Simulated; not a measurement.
# Zn4Ce2, PBE: a self-consistent calculation at fixed positions

Program: an electronic-structure code (development build), plane waves with its own PAW datasets. The cell is disordered. It was generated, and needn't be a real material.

## Input

Lengths are in Å, energies in eV and positions fractional. Keys for the starting density, mixing and convergence are left out.

```yaml
crystal:
  lattice:
    - [5.226264, 1.184474, 0.080847]
    - [0.527844, 5.122169, -0.649655]
    - [0.640756, 0.303985, 5.29435]
  atoms:
    - { symbol: Zn, position: [0.522353, 0.47493, 0.694253] }
    - { symbol: Zn, position: [0.138785, 0.198435, 0.877801] }
    - { symbol: Zn, position: [0.737578, 0.352098, 0.212088] }
    - { symbol: Zn, position: [0.692118, 0.949943, 0.388224] }
    - { symbol: Ce, position: [0.871163, 0.778479, 0.842076] }
    - { symbol: Ce, position: [0.253894, 0.825175, 0.276858] }
kpoints:
  mp_grid: { grid: [4, 4, 4], shift: [0.5, 0.5, 0.5] }
magnetization:
  spin_polarized: false
scf:
  occupations: { method: fermi_dirac }
  lower_state_search: "off"
hamiltonian:
  pseudopotentials: { kind: paw }
  xc: pbe
basis:
  ecutwfc: 420
```

## Result

- Free energy: -26426.3816 eV per cell, -4404.3969 eV per atom (its zero depends on the PAW datasets)
- Energy extrapolated to zero smearing: -26426.1380 eV per cell
- Valence electrons: 72
- k-points at the start of the run: 32
- Spin: not polarised

Electrons near each atom are the smooth valence density's integral over a sphere (radii in Å: Zn 1.40, Ce 1.40). The spheres may overlap, only waves up to 11 Å⁻¹ are summed, and the values aren't ionic charges.

| Atom | Electrons |
|---|---|
| Zn 1 | 11.14 |
| Zn 2 | 11.23 |
| Zn 3 | 11.35 |
| Zn 4 | 11.48 |
| Ce 5 | 9.41 |
| Ce 6 | 9.41 |

Long-wave Fourier components of the smooth valence density, as the integral over the cell of the density times exp(-iG·r), in electrons:

| h k l | d, Å | Re | Im |
|---|---|---|---|
| 0 0 1 | 5.255 | 1.64 | -1.10 |
| 1 0 0 | 5.011 | -2.65 | 11.3 |
| 0 1 0 | 4.896 | 1.85 | -1.31 |
| 1 1 0 | 4.270 | 8.99 | -3.50 |
| 1 0 1 | 3.982 | 21.2 | -4.28 |
| 0 1 -1 | 3.792 | -5.19 | 1.41 |
| 0 1 1 | 3.404 | -0.24 | -15.7 |
| 1 1 1 | 3.401 | -4.15 | -15.2 |
| 1 0 -1 | 3.351 | 2.39 | -8.27 |
| 1 1 -1 | 3.233 | -1.81 | -3.61 |
| 1 -1 0 | 3.040 | 9.06 | -0.98 |
| 1 -1 1 | 2.851 | 4.52 | 19.9 |
| 0 0 2 | 2.627 | -16.0 | 11.2 |
| 2 1 0 | 2.603 | -20.7 | -2.54 |

This state isn't known to be the ground state. Spin polarisation was switched off, and a magnetic state may lie much lower.
